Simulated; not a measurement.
# Yb4Sb2, a composed functional: a self-consistent calculation at fixed positions

Program: an electronic-structure code (development build), plane waves with its own PAW datasets. The cell is a known structure type with other elements put in, at an estimated volume. It was generated, and needn't be a real material.

## Input

Lengths are in Å, energies in eV and positions fractional. Keys for the starting density, mixing and convergence are left out.

```yaml
crystal:
  lattice:
    - [0.0, 4.332235, 0.0]
    - [4.332235, 0.0, 0.0]
    - [2.166118, 2.166118, -8.525568]
  atoms:
    - { symbol: Yb, position: [0.5, 0.0, 0.0] }
    - { symbol: Yb, position: [0.0, 0.5, 0.0] }
    - { symbol: Yb, position: [0.17903, 0.17903, 0.64194] }
    - { symbol: Yb, position: [0.82097, 0.82097, 0.35806] }
    - { symbol: Sb, position: [0.36247, 0.36247, 0.27506] }
    - { symbol: Sb, position: [0.63753, 0.63753, 0.72494] }
kpoints:
  mp_grid: { grid: [4, 4, 2], shift: [0.0, 0.0, 0.5] }
magnetization:
  spin_polarized: false
scf:
  occupations: { method: fermi_dirac, width: 0.0122 }
  lower_state_search: "off"
hamiltonian:
  pseudopotentials: { kind: paw }
  xc: { exchange: { pbe: 0.15, rpbe: 0.85 }, correlation: pbesol }
basis:
  ecutwfc: 420
```

## Result

- Free energy: -68283.6772 eV per cell, -11380.6129 eV per atom (its zero depends on the PAW datasets)
- Energy extrapolated to zero smearing: -68283.6752 eV per cell
- Valence electrons: 126
- k-points at the start of the run: 10
- Spin: not polarised

Electrons near each atom are the smooth valence density's integral over a sphere (radii in Å: Yb 1.40, Sb 1.40). The spheres may overlap, only waves up to 11 Å⁻¹ are summed, and the values aren't ionic charges.

| Atom | Electrons |
|---|---|
| Yb 1 | 22.21 |
| Yb 2 | 22.21 |
| Yb 3 | 22.06 |
| Yb 4 | 22.06 |
| Sb 5 | 13.35 |
| Sb 6 | 13.35 |

Long-wave Fourier components of the smooth valence density, as its integral over the cell times exp(-iG·r), in electrons:

| h k l | d, Å | Re | Im |
|---|---|---|---|
| 0 0 1 | 8.526 | 12.5 | 0.00 |
| 0 0 2 | 4.263 | 9.06 | 0.00 |
| 0 1 0 | 4.199 | 2.12 | 0.00 |
| 0 1 1 | 4.199 | 2.12 | 0.00 |
| 1 0 0 | 4.199 | 2.12 | 0.00 |
| 1 0 1 | 4.199 | 2.12 | 0.00 |
| 0 1 2 | 3.446 | -17.4 | 0.00 |
| 0 1 -1 | 3.446 | -17.4 | 0.00 |
| 1 0 2 | 3.446 | -17.4 | 0.00 |
| 1 0 -1 | 3.446 | -17.4 | 0.00 |
| 1 1 1 | 3.063 | 18.3 | 0.00 |
| 1 -1 0 | 3.063 | 18.3 | 0.00 |
| 1 1 0 | 2.883 | -54.9 | 0.00 |
| 1 1 2 | 2.883 | -54.9 | 0.00 |

This state isn't known to be the ground state.
